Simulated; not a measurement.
# CaCd2Sb2, HSE06: a self-consistent calculation at fixed positions

Program: an electronic-structure code (development build), plane waves with its own PAW datasets. The cell is a crystal's, with a point defect. It was generated, and needn't be a real material.

## Input

Lengths are in Å, energies in eV and positions fractional. Keys for the starting density, mixing and convergence are left out.

```yaml
crystal:
  lattice:
    - [2.263238, 3.915842, -0.046723]
    - [-2.559402, 4.086832, -0.170056]
    - [0.201539, -0.204521, 7.556017]
  atoms:
    - { symbol: Ca, position: [0.327026, 0.345419, 0.633677] }
    - { symbol: Cd, position: [0.63333, 0.64283, 0.38193] }
    - { symbol: Sb, position: [0.272305, 0.333403, 0.22271] }
    - { symbol: Sb, position: [0.647445, 0.683054, 0.739103] }
    - { symbol: Cd, position: [0.990379, 0.039312, 0.990485] }
kpoints:
  mp_grid: { grid: [3, 3, 1], shift: [0, 0, 0] }
magnetization:
  spin_polarized: false
scf:
  occupations: { method: fermi_dirac, width: 0.0298 }
hamiltonian:
  pseudopotentials: { kind: paw }
  xc: hse06
basis:
  ecutwfc: 420
```

## Result

The hybrid ran on the mesh above. Its free energy and density were then corrected to a 5×4×3 mesh, by adding the change that a PBE run showed between the two meshes.

- Free energy: -31312.3288 eV per cell, -6262.4658 eV per atom (its zero depends on the PAW datasets)
- Valence electrons: 80
- k-points at the start of the run: 5
- Spin: not polarised

Electrons near each atom are the smooth valence density's integral over a sphere (radii in Å: Ca 1.40, Cd 1.40, Sb 1.40). The spheres may overlap, only waves up to 11 Å⁻¹ are summed, and the values aren't ionic charges.

| Atom | Electrons |
|---|---|
| Ca 1 | 8.59 |
| Cd 2 | 18.77 |
| Sb 3 | 13.18 |
| Sb 4 | 13.34 |
| Cd 5 | 18.49 |

Long-wave Fourier components of the smooth valence density, as its integral over the cell times exp(-iG·r), in electrons:

| h k l | d, Å | Re | Im |
|---|---|---|---|
| 0 0 1 | 7.541 | 0.33 | -4.73 |
| 0 1 0 | 4.253 | -8.79 | 3.35 |
| 1 0 0 | 3.996 | -6.17 | 4.46 |
| 1 1 0 | 3.990 | -4.33 | -15.2 |
| 0 1 -1 | 3.822 | 30.2 | -16.6 |
| 0 0 2 | 3.770 | -4.73 | 5.50 |
| 1 1 -1 | 3.604 | 16.3 | 2.70 |
| 0 1 1 | 3.597 | 17.1 | -5.57 |
| 1 0 1 | 3.554 | 17.9 | -5.08 |
| 1 0 -1 | 3.509 | 30.4 | -6.45 |
| 1 1 1 | 3.454 | 18.1 | 9.18 |
| 0 1 -2 | 2.926 | 35.7 | -1.05 |
| 1 1 -2 | 2.813 | 4.57 | -6.27 |
| 1 0 2 | 2.764 | 2.16 | -0.25 |

This state isn't known to be the ground state.
